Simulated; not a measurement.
# O2S2La2Cu2, r2SCAN: a self-consistent calculation at fixed positions

Program: an electronic-structure code (development build), plane waves with its own PAW datasets. The cell is strained, with displaced atoms. It was generated, and needn't be a real material.

## Input

Lengths are in Å, energies in eV and positions fractional. Keys for the starting density, mixing and convergence are left out.

```yaml
crystal:
  lattice:
    - [3.977759, 0.027611, 0.02843]
    - [0.027611, 3.948161, -0.009688]
    - [0.060594, -0.020648, 8.516081]
  atoms:
    - { symbol: O, position: [0.271327, 0.786916, 0.990888] }
    - { symbol: O, position: [0.736481, 0.219762, 0.00554] }
    - { symbol: S, position: [0.225701, 0.225347, 0.668606] }
    - { symbol: S, position: [0.739036, 0.771606, 0.346967] }
    - { symbol: La, position: [0.268772, 0.290961, 0.157784] }
    - { symbol: La, position: [0.786008, 0.753056, 0.858806] }
    - { symbol: Cu, position: [0.205962, 0.806257, 0.49449] }
    - { symbol: Cu, position: [0.772734, 0.227829, 0.499883] }
kpoints:
  mp_grid: { grid: [5, 5, 2], shift: [0.5, 0.0, 0.0] }
magnetization:
  spin_polarized: true
scf:
  occupations: { method: gaussian, width: 0.0934 }
hamiltonian:
  pseudopotentials: { kind: paw }
  xc: r2scan
basis:
  ecutwfc: 500
```

## Result

- Free energy: -28752.7770 eV per cell, -3594.0971 eV per atom (its zero depends on the PAW datasets)
- Energy extrapolated to zero smearing: -28752.7770 eV per cell
- Valence electrons: 84
- k-points at the start of the run: 26
- Spin: collinear, with every site's spin moment under 0.01 μB

Electrons near each atom are the smooth valence density's integral over a sphere (radii in Å: O 0.95, S 1.32, La 1.40, Cu 1.40). The spheres may overlap, only waves up to 11 Å⁻¹ are summed, and the values aren't ionic charges.

| Atom | Electrons |
|---|---|
| O 1 | 5.77 |
| O 2 | 5.77 |
| S 3 | 5.49 |
| S 4 | 5.55 |
| La 5 | 8.24 |
| La 6 | 8.37 |
| Cu 7 | 18.81 |
| Cu 8 | 18.76 |

Long-wave Fourier components of the smooth valence density, as the integral over the cell of the density times exp(-iG·r), in electrons:

| h k l | d, Å | Re | Im |
|---|---|---|---|
| 0 0 1 | 8.515 | -19.4 | -0.77 |
| 0 0 2 | 4.258 | 36.2 | 2.17 |
| 1 0 0 | 3.977 | 6.57 | 0.41 |
| 0 1 0 | 3.948 | 9.77 | -0.68 |
| 1 0 1 | 3.623 | -9.94 | 1.65 |
| 0 1 -1 | 3.588 | -4.22 | -0.06 |
| 1 0 -1 | 3.584 | -4.82 | -2.23 |
| 0 1 1 | 3.575 | -9.15 | 2.18 |
| 1 0 2 | 2.927 | -5.07 | 2.68 |
| 0 1 -2 | 2.902 | 22.2 | -1.07 |
| 0 1 2 | 2.888 | -4.24 | 1.60 |
| 1 0 -2 | 2.886 | 14.5 | 0.65 |
| 0 0 3 | 2.838 | -21.8 | -0.86 |
| 1 1 0 | 2.822 | 25.2 | 0.10 |

This state isn't known to be the ground state.
